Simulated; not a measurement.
# V6Pt2, r2SCAN: a self-consistent calculation at fixed positions

Program: an electronic-structure code (development build), plane waves with its own PAW datasets. The cell is a known structure type with other elements put in, at an estimated volume. It was generated, and needn't be a real material.

## Input

Lengths are in Å, energies in eV and positions fractional. Keys for the starting density, mixing and convergence are left out.

```yaml
crystal:
  lattice:
    - [4.986405, 0.0, 0.0]
    - [0.0, 4.986405, 0.0]
    - [0.0, 0.0, 4.986405]
  atoms:
    - { symbol: V, position: [0.25, 0.0, 0.5] }
    - { symbol: V, position: [0.5, 0.75, 0.0] }
    - { symbol: V, position: [0.75, 0.0, 0.5] }
    - { symbol: V, position: [0.5, 0.25, 0.0] }
    - { symbol: V, position: [0.0, 0.5, 0.75] }
    - { symbol: V, position: [0.0, 0.5, 0.25] }
    - { symbol: Pt, position: [0.0, 0.0, 0.0] }
    - { symbol: Pt, position: [0.5, 0.5, 0.5] }
kpoints:
  mp_grid: { grid: [4, 4, 4], shift: [0.5, 0.5, 0.5] }
magnetization:
  spin_polarized: false
scf:
  occupations: { method: fermi_dirac, width: 0.1031 }
  lower_state_search: "off"
hamiltonian:
  pseudopotentials: { kind: paw }
  xc: r2scan
basis:
  ecutwfc: 500
```

## Result

- Free energy: -42578.9110 eV per cell, -5322.3639 eV per atom (its zero depends on the PAW datasets)
- Energy extrapolated to zero smearing: -42578.7354 eV per cell
- Valence electrons: 114
- k-points at the start of the run: 4
- Spin: not polarised

Electrons near each atom are the smooth valence density's integral over a sphere (radii in Å: V 1.40, Pt 1.40). The spheres may overlap, only waves up to 11 Å⁻¹ are summed, and the values aren't ionic charges.

| Atom | Electrons |
|---|---|
| V 1 | 12.15 |
| V 2 | 12.15 |
| V 3 | 12.15 |
| V 4 | 12.15 |
| V 5 | 12.15 |
| V 6 | 12.15 |
| Pt 7 | 17.11 |
| Pt 8 | 17.11 |

Long-wave Fourier components of the smooth valence density, as its integral over the cell times exp(-iG·r), in electrons:

| h k l | d, Å | Re | Im |
|---|---|---|---|
| 0 1 1 | 3.526 | 6.22 | 0.00 |
| 0 1 -1 | 3.526 | 6.22 | 0.00 |
| 1 0 1 | 3.526 | 6.22 | 0.00 |
| 1 0 -1 | 3.526 | 6.22 | 0.00 |
| 1 1 0 | 3.526 | 6.22 | 0.00 |
| 1 -1 0 | 3.526 | 6.22 | 0.00 |
| 0 0 2 | 2.493 | 32.2 | 0.00 |
| 0 2 0 | 2.493 | 32.2 | 0.00 |
| 2 0 0 | 2.493 | 32.2 | 0.00 |
| 0 1 2 | 2.230 | 25.4 | 0.00 |
| 0 1 -2 | 2.230 | 25.4 | 0.00 |
| 0 2 1 | 2.230 | -25.4 | 0.00 |
| 0 2 -1 | 2.230 | -25.4 | 0.00 |
| 1 0 2 | 2.230 | -25.4 | 0.00 |

This state isn't known to be the ground state.
